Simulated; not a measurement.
# Ag2Si2Sr, r2SCAN: a self-consistent calculation at fixed positions

Program: an electronic-structure code (development build), plane waves with its own PAW datasets. The cell is a known structure type with other elements put in, at an estimated volume. It was generated, and needn't be a real material.

## Input

Lengths are in Å, energies in eV and positions fractional. Keys for the starting density, mixing and convergence are left out.

```yaml
crystal:
  lattice:
    - [0.0, 4.424164, 0.0]
    - [4.424164, 0.0, 0.0]
    - [2.212082, 2.212082, -5.266862]
  atoms:
    - { symbol: Ag, position: [0.75, 0.25, 0.5] }
    - { symbol: Ag, position: [0.25, 0.75, 0.5] }
    - { symbol: Si, position: [0.379, 0.379, 0.242] }
    - { symbol: Si, position: [0.621, 0.621, 0.758] }
    - { symbol: Sr, position: [0.0, 0.0, 0.0] }
kpoints:
  mp_grid: { grid: [5, 5, 4], shift: [0.0, 0.0, 0.5] }
magnetization:
  spin_polarized: false
scf:
  occupations: { method: fermi_dirac, width: 0.1493 }
  lower_state_search: "off"
hamiltonian:
  pseudopotentials: { kind: paw }
  xc: r2scan
basis:
  ecutwfc: 500
```

## Result

- Free energy: -20042.5877 eV per cell, -4008.5175 eV per atom (its zero depends on the PAW datasets)
- Energy extrapolated to zero smearing: -20042.5257 eV per cell
- Valence electrons: 56
- k-points at the start of the run: 30
- Spin: not polarised

Electrons near each atom are the smooth valence density's integral over a sphere (radii in Å: Ag 1.40, Si 1.40, Sr 1.40). The spheres may overlap, only waves up to 11 Å⁻¹ are summed, and the values aren't ionic charges.

| Atom | Electrons |
|---|---|
| Ag 1 | 18.23 |
| Ag 2 | 18.23 |
| Si 3 | 3.31 |
| Si 4 | 3.31 |
| Sr 5 | 8.04 |

Long-wave Fourier components of the smooth valence density, as its integral over the cell times exp(-iG·r), in electrons:

| h k l | d, Å | Re | Im |
|---|---|---|---|
| 0 0 1 | 5.267 | -25.2 | 0.00 |
| 0 1 0 | 4.079 | 3.27 | 0.00 |
| 0 1 1 | 4.079 | 3.27 | 0.00 |
| 1 0 0 | 4.079 | 3.27 | 0.00 |
| 1 0 1 | 4.079 | 3.27 | 0.00 |
| 1 1 1 | 3.128 | -18.9 | 0.00 |
| 1 -1 0 | 3.128 | -18.8 | 0.00 |
| 0 1 2 | 2.750 | 5.13 | 0.00 |
| 0 1 -1 | 2.750 | 5.13 | 0.00 |
| 1 0 2 | 2.750 | 5.13 | 0.00 |
| 1 0 -1 | 2.750 | 5.13 | 0.00 |
| 1 1 0 | 2.690 | 27.2 | 0.00 |
| 1 1 2 | 2.690 | 27.2 | 0.00 |
| 1 -1 1 | 2.690 | 27.2 | 0.00 |

This state isn't known to be the ground state.
